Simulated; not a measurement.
# F6MgPd, PBE: a self-consistent calculation at fixed positions

Program: an electronic-structure code (development build), plane waves with its own PAW datasets. The cell is strained, with displaced atoms. It was generated, and needn't be a real material.

## Input

Lengths are in Å, energies in eV and positions fractional. Keys for the starting density, mixing and convergence are left out.

```yaml
crystal:
  lattice:
    - [2.448187, 4.378531, 0.064153]
    - [-2.561806, 4.444129, 0.051962]
    - [0.048873, -2.880399, 4.511075]
  atoms:
    - { symbol: F, position: [0.240274, 0.627328, 0.76042] }
    - { symbol: F, position: [0.907423, 0.239986, 0.78156] }
    - { symbol: F, position: [0.625441, 0.900808, 0.786692] }
    - { symbol: F, position: [0.752845, 0.37637, 0.215037] }
    - { symbol: F, position: [0.083328, 0.753531, 0.218607] }
    - { symbol: F, position: [0.387982, 0.110134, 0.228501] }
    - { symbol: Mg, position: [0.499982, 0.489329, 0.488075] }
    - { symbol: Pd, position: [0.000364, 0.996293, 0.990501] }
kpoints:
  mp_grid: { grid: [4, 4, 4], shift: [0.5, 0.5, 0.5] }
magnetization:
  spin_polarized: false
scf:
  occupations: { method: fermi_dirac }
  lower_state_search: "off"
hamiltonian:
  pseudopotentials: { kind: paw }
  xc: pbe
basis:
  ecutwfc: 420
```

## Result

- Free energy: -13746.5412 eV per cell, -1718.3176 eV per atom (its zero depends on the PAW datasets)
- Energy extrapolated to zero smearing: -13746.5411 eV per cell
- Valence electrons: 70
- k-points at the start of the run: 32
- Spin: not polarised

Electrons near each atom are the smooth valence density's integral over a sphere (radii in Å: F 0.96, Mg 1.40, Pd 1.40). The spheres may overlap, only waves up to 11 Å⁻¹ are summed, and the values aren't ionic charges.

| Atom | Electrons |
|---|---|
| F 1 | 6.76 |
| F 2 | 6.77 |
| F 3 | 6.70 |
| F 4 | 6.74 |
| F 5 | 6.72 |
| F 6 | 6.69 |
| Mg 7 | 9.28 |
| Pd 8 | 18.49 |

Long-wave Fourier components of the smooth valence density, as its integral over the cell times exp(-iG·r), in electrons:

| h k l | d, Å | Re | Im |
|---|---|---|---|
| 0 0 1 | 4.548 | 12.7 | 0.21 |
| 0 1 0 | 4.202 | 7.46 | -0.44 |
| 1 1 -1 | 4.163 | 6.11 | -1.57 |
| 1 0 0 | 4.128 | 7.71 | 0.64 |
| 1 1 0 | 3.749 | 23.5 | 2.16 |
| 0 1 -1 | 3.686 | 24.8 | -1.27 |
| 1 0 -1 | 3.614 | 22.9 | -0.43 |
| 0 1 1 | 2.708 | 14.2 | 1.87 |
| 1 0 1 | 2.697 | 15.4 | 2.77 |
| 1 1 -2 | 2.664 | 13.6 | -1.16 |
| 1 2 -1 | 2.564 | 0.72 | 0.29 |
| 2 1 -1 | 2.507 | 2.96 | 0.06 |
| 1 -1 0 | 2.504 | 2.68 | -0.97 |
| 1 1 1 | 2.349 | 3.01 | 0.06 |

This state isn't known to be the ground state.
